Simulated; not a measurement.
# La2Se4V2O2, a composed functional: a self-consistent calculation at fixed positions

Program: an electronic-structure code (development build), plane waves with its own PAW datasets. The cell is a slab in vacuum. It was generated, and needn't be a real material.

## Input

Lengths are in Å, energies in eV and positions fractional. Keys for the starting density, mixing and convergence are left out.

```yaml
crystal:
  lattice:
    - [6.138059, 0.0, 0.0]
    - [-0.269879, -8.351082, 0.0]
    - [0.0, 0.0, 19.73066449]
  atoms:
    - { symbol: La, position: [0.578659, 0.799971, 0.43080151] }
    - { symbol: La, position: [0.604386, 0.199858, 0.5269628] }
    - { symbol: Se, position: [0.269965, 0.7833, 0.54615608] }
    - { symbol: Se, position: [0.101853, 0.184363, 0.56919849] }
    - { symbol: Se, position: [0.817785, 0.525515, 0.48944913] }
    - { symbol: Se, position: [0.328922, 0.467144, 0.43871235] }
    - { symbol: V, position: [0.098465, 0.989261, 0.47556812], spin: 2.0 }
    - { symbol: V, position: [0.187789, 0.480908, 0.55545921], spin: 2.0 }
    - { symbol: O, position: [0.786099, 0.926145, 0.49722066] }
    - { symbol: O, position: [0.355245, 0.06988, 0.44791804] }
kpoints:
  mp_grid: { grid: [3, 2, 1], shift: [0.5, 0.5, 0.0] }
magnetization:
  spin_polarized: true
scf:
  occupations: { method: fermi_dirac, width: 0.0132 }
hamiltonian:
  pseudopotentials: { kind: paw }
  xc: { exchange: r2scan, correlation: pbe }
efield:
  axis: 3
  dipole_correction: true
basis:
  ecutwfc: 500
```

## Result

- Free energy: -41418.3972 eV per cell, -4141.8397 eV per atom (its zero depends on the PAW datasets)
- Energy extrapolated to zero smearing: -41418.3972 eV per cell
- Valence electrons: 124
- k-points at the start of the run: 3
- Spin: collinear
- Total spin moment of the cell: about 4.0 μB

Electrons near each atom are the smooth valence density's integral over a sphere (radii in Å: La 1.40, Se 1.40, V 1.40, O 0.95). The spheres may overlap, only waves up to 11 Å⁻¹ are summed, and the values aren't ionic charges. The spin moments are the program's own, from other spheres that don't overlap.

| Atom | Electrons | Spin moment, μB |
|---|---|---|
| La 1 | 8.32 | 0.01 |
| La 2 | 8.07 | 0.02 |
| Se 3 | 15.13 | -0.09 |
| Se 4 | 15.19 | -0.05 |
| Se 5 | 15.02 | -0.17 |
| Se 6 | 15.03 | -0.18 |
| V 7 | 12.60 | 1.33 |
| V 8 | 11.89 | 2.08 |
| O 9 | 5.74 | -0.02 |
| O 10 | 5.72 | -0.06 |

Long-wave Fourier components of the smooth valence density, as its integral over the cell times exp(-iG·r), in electrons:

| h k l | d, Å | Re | Im |
|---|---|---|---|
| 0 0 1 | 19.731 | -117 | 1.96 |
| 0 0 2 | 9.865 | 96.7 | -3.60 |
| 0 1 0 | 8.351 | -4.47 | -0.23 |
| 0 1 1 | 7.691 | 9.24 | 1.66 |
| 0 1 -1 | 7.691 | -1.14 | -2.22 |
| 0 0 3 | 6.577 | -68.8 | 4.62 |
| 0 1 2 | 6.374 | -11.5 | -1.55 |
| 0 1 -2 | 6.374 | 5.76 | 4.89 |
| 1 0 0 | 6.135 | 6.76 | -30.0 |
| 1 0 1 | 5.858 | -1.19 | 36.6 |
| 1 0 -1 | 5.858 | -12.5 | 17.3 |
| 1 0 2 | 5.210 | -3.12 | -35.1 |
| 1 0 -2 | 5.210 | 17.2 | -1.67 |
| 0 1 3 | 5.167 | 10.5 | -0.17 |

This state isn't known to be the ground state.
